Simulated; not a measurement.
# Sb2Ag6, r2SCAN: a self-consistent calculation at fixed positions

Program: an electronic-structure code (development build), plane waves with its own PAW datasets. The cell is a slab in vacuum. It was generated, and needn't be a real material.

## Input

Lengths are in Å, energies in eV and positions fractional. Keys for the starting density, mixing and convergence are left out.

```yaml
crystal:
  lattice:
    - [5.145277, 0.0, 0.0]
    - [0.00779, -4.764876, 0.0]
    - [0.0, 0.0, 21.4351642]
  atoms:
    - { symbol: Sb, position: [0.993121, 0.969912, 0.39654467] }
    - { symbol: Sb, position: [0.990623, 0.93749, 0.54242018] }
    - { symbol: Ag, position: [0.507808, 0.018096, 0.47253257] }
    - { symbol: Ag, position: [0.491848, 0.958588, 0.59835447] }
    - { symbol: Ag, position: [0.699893, 0.485363, 0.39981098] }
    - { symbol: Ag, position: [0.648708, 0.518304, 0.53472798] }
    - { symbol: Ag, position: [0.161763, 0.465553, 0.47414716] }
    - { symbol: Ag, position: [0.159885, 0.470968, 0.60345534] }
kpoints:
  mp_grid: { grid: [4, 4, 1], shift: [0.5, 0.0, 0.0] }
magnetization:
  spin_polarized: false
scf:
  occupations: { method: fermi_dirac, width: 0.0246 }
  lower_state_search: "off"
hamiltonian:
  pseudopotentials: { kind: paw }
  xc: r2scan
efield:
  axis: 3
  dipole_correction: true
basis:
  ecutwfc: 500
```

## Result

- Free energy: -58618.3882 eV per cell, -7327.2985 eV per atom (its zero depends on the PAW datasets)
- Energy extrapolated to zero smearing: -58618.3875 eV per cell
- Valence electrons: 144
- k-points at the start of the run: 8
- Spin: not polarised

Electrons near each atom are the smooth valence density's integral over a sphere (radii in Å: Sb 1.40, Ag 1.40). The spheres may overlap, only waves up to 11 Å⁻¹ are summed, and the values aren't ionic charges.

| Atom | Electrons |
|---|---|
| Sb 1 | 13.01 |
| Sb 2 | 13.20 |
| Ag 3 | 18.13 |
| Ag 4 | 18.09 |
| Ag 5 | 18.01 |
| Ag 6 | 18.20 |
| Ag 7 | 18.12 |
| Ag 8 | 18.04 |

Long-wave Fourier components of the smooth valence density, as its integral over the cell times exp(-iG·r), in electrons:

| h k l | d, Å | Re | Im |
|---|---|---|---|
| 0 0 1 | 21.435 | -127 | 3.95 |
| 0 0 2 | 10.718 | 83.8 | -6.71 |
| 0 0 3 | 7.145 | -32.2 | 7.40 |
| 0 0 4 | 5.359 | -8.64 | -5.73 |
| 1 0 0 | 5.145 | -5.80 | 2.17 |
| 1 0 1 | 5.003 | 19.2 | -7.85 |
| 1 0 -1 | 5.003 | -6.84 | 4.09 |
| 0 1 0 | 4.765 | -9.26 | 3.08 |
| 0 1 1 | 4.651 | 5.68 | -1.58 |
| 0 1 -1 | 4.651 | 10.8 | -3.54 |
| 1 0 2 | 4.638 | -25.5 | 9.71 |
| 1 0 -2 | 4.638 | 11.8 | -7.66 |
| 0 1 2 | 4.354 | -0.73 | -0.58 |
| 0 1 -2 | 4.354 | -10.7 | 3.02 |

This state isn't known to be the ground state.
